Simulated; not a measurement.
# Ta3Ga6, r2SCAN: a self-consistent calculation at fixed positions

Program: an electronic-structure code (development build), plane waves with its own PAW datasets. The cell is a known structure type with other elements put in, then strained and with its atoms displaced. It was generated, and needn't be a real material.

## Input

Lengths are in Å, energies in eV and positions fractional. Keys for the starting density, mixing and convergence are left out.

```yaml
crystal:
  lattice:
    - [2.614942, 4.373062, 0.011288]
    - [-2.479788, 4.295031, -0.097347]
    - [0.167621, -0.076664, 7.587474]
  atoms:
    - { symbol: Ta, position: [0.517278, 0.457962, 0.500337] }
    - { symbol: Ta, position: [0.510608, 0.996787, 0.794125] }
    - { symbol: Ta, position: [0.973722, 0.512729, 0.153664] }
    - { symbol: Ga, position: [0.1702, 0.170867, 0.503612] }
    - { symbol: Ga, position: [0.818927, 0.333884, 0.823761] }
    - { symbol: Ga, position: [0.648924, 0.17346, 0.180508] }
    - { symbol: Ga, position: [0.884004, 0.801793, 0.505653] }
    - { symbol: Ga, position: [0.183024, 0.643511, 0.81433] }
    - { symbol: Ga, position: [0.325877, 0.828317, 0.139587] }
kpoints:
  mp_grid: { grid: [4, 4, 3], shift: [0.5, 0.5, 0.5] }
magnetization:
  spin_polarized: false
scf:
  occupations: { method: fermi_dirac }
  lower_state_search: "off"
hamiltonian:
  pseudopotentials: { kind: paw }
  xc: r2scan
basis:
  ecutwfc: 500
```

## Result

- Free energy: -52572.9786 eV per cell, -5841.4421 eV per atom (its zero depends on the PAW datasets)
- Energy extrapolated to zero smearing: -52572.8497 eV per cell
- Valence electrons: 117
- k-points at the start of the run: 24
- Spin: not polarised

Electrons near each atom are the smooth valence density's integral over a sphere (radii in Å: Ta 1.40, Ga 1.40). The spheres may overlap, only waves up to 11 Å⁻¹ are summed, and the values aren't ionic charges.

| Atom | Electrons |
|---|---|
| Ta 1 | 10.96 |
| Ta 2 | 10.96 |
| Ta 3 | 10.81 |
| Ga 4 | 12.07 |
| Ga 5 | 12.05 |
| Ga 6 | 12.03 |
| Ga 7 | 12.15 |
| Ga 8 | 12.07 |
| Ga 9 | 11.95 |

Long-wave Fourier components of the smooth valence density, as its integral over the cell times exp(-iG·r), in electrons:

| h k l | d, Å | Re | Im |
|---|---|---|---|
| 0 0 1 | 7.581 | -3.00 | 4.05 |
| 1 0 0 | 4.450 | 1.49 | -0.04 |
| 1 1 0 | 4.332 | 2.70 | 3.48 |
| 0 1 0 | 4.329 | -2.25 | -1.66 |
| 1 0 1 | 3.885 | -2.46 | 2.66 |
| 0 1 -1 | 3.839 | -1.77 | 6.47 |
| 1 1 -1 | 3.796 | 4.60 | -3.72 |
| 1 0 -1 | 3.792 | -5.17 | -2.12 |
| 0 0 2 | 3.791 | -2.90 | -6.99 |
| 1 1 1 | 3.728 | 4.52 | -4.39 |
| 0 1 1 | 3.684 | -2.85 | -0.66 |
| 1 0 2 | 2.926 | 5.23 | -0.26 |
| 0 1 -2 | 2.922 | -2.48 | 8.36 |
| 1 1 -2 | 2.883 | -2.75 | -5.34 |

This state isn't known to be the ground state.
